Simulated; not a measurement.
# Ga12Ir4, r2SCAN: a self-consistent calculation at fixed positions

Program: an electronic-structure code (development build), plane waves with its own PAW datasets. The cell is a known structure type with other elements put in, at an estimated volume. It was generated, and needn't be a real material.

## Input

Lengths are in Å, energies in eV and positions fractional. Keys for the starting density, mixing and convergence are left out.

```yaml
crystal:
  lattice:
    - [6.418217, 0.0, 0.0]
    - [0.0, 6.418217, 0.0]
    - [0.0, 0.0, 6.622192]
  atoms:
    - { symbol: Ga, position: [0.157, 0.157, 0.264] }
    - { symbol: Ga, position: [0.343, 0.657, 0.764] }
    - { symbol: Ga, position: [0.843, 0.843, 0.264] }
    - { symbol: Ga, position: [0.657, 0.343, 0.764] }
    - { symbol: Ga, position: [0.657, 0.343, 0.236] }
    - { symbol: Ga, position: [0.843, 0.843, 0.736] }
    - { symbol: Ga, position: [0.343, 0.657, 0.236] }
    - { symbol: Ga, position: [0.157, 0.157, 0.736] }
    - { symbol: Ga, position: [0.0, 0.5, 0.0] }
    - { symbol: Ga, position: [0.0, 0.5, 0.5] }
    - { symbol: Ga, position: [0.5, 0.0, 0.5] }
    - { symbol: Ga, position: [0.5, 0.0, 0.0] }
    - { symbol: Ir, position: [0.343, 0.343, 0.0] }
    - { symbol: Ir, position: [0.157, 0.843, 0.5] }
    - { symbol: Ir, position: [0.657, 0.657, 0.0] }
    - { symbol: Ir, position: [0.843, 0.157, 0.5] }
kpoints:
  mp_grid: { grid: [3, 3, 3], shift: [0.0, 0.0, 0.0] }
magnetization:
  spin_polarized: false
scf:
  occupations: { method: fermi_dirac }
  lower_state_search: "off"
hamiltonian:
  pseudopotentials: { kind: paw }
  xc: r2scan
basis:
  ecutwfc: 500
```

## Result

- Free energy: -93283.7080 eV per cell, -5830.2318 eV per atom (its zero depends on the PAW datasets)
- Energy extrapolated to zero smearing: -93283.6586 eV per cell
- Valence electrons: 224
- k-points at the start of the run: 6
- Spin: not polarised

Electrons near each atom are the smooth valence density's integral over a sphere (radii in Å: Ga 1.40, Ir 1.40). The spheres may overlap, only waves up to 11 Å⁻¹ are summed, and the values aren't ionic charges.

| Atom | Electrons |
|---|---|
| Ga 1 | 12.23 |
| Ga 2 | 12.23 |
| Ga 3 | 12.23 |
| Ga 4 | 12.23 |
| Ga 5 | 12.23 |
| Ga 6 | 12.23 |
| Ga 7 | 12.23 |
| Ga 8 | 12.23 |
| Ga 9 | 12.20 |
| Ga 10 | 12.20 |
| Ga 11 | 12.20 |
| Ga 12 | 12.20 |
| Ir 13 | 16.43 |
| Ir 14 | 16.43 |
| Ir 15 | 16.43 |
| Ir 16 | 16.43 |

Long-wave Fourier components of the smooth valence density, as its integral over the cell times exp(-iG·r), in electrons:

| h k l | d, Å | Re | Im |
|---|---|---|---|
| 0 1 1 | 4.609 | -33.8 | 0.00 |
| 0 1 -1 | 4.609 | -33.8 | 0.00 |
| 1 0 1 | 4.609 | -33.8 | 0.00 |
| 1 0 -1 | 4.609 | -33.8 | 0.00 |
| 1 1 0 | 4.538 | -0.62 | 0.00 |
| 1 -1 0 | 4.538 | -0.62 | 0.00 |
| 1 1 1 | 3.744 | -28.6 | 0.00 |
| 1 1 -1 | 3.744 | -28.6 | 0.00 |
| 1 -1 1 | 3.744 | 28.6 | 0.00 |
| 1 -1 -1 | 3.744 | 28.6 | 0.00 |
| 0 0 2 | 3.311 | 6.81 | 0.00 |
| 0 2 0 | 3.209 | -8.87 | 0.00 |
| 2 0 0 | 3.209 | -8.87 | 0.00 |
| 1 2 0 | 2.870 | -24.9 | 0.00 |

This state isn't known to be the ground state.
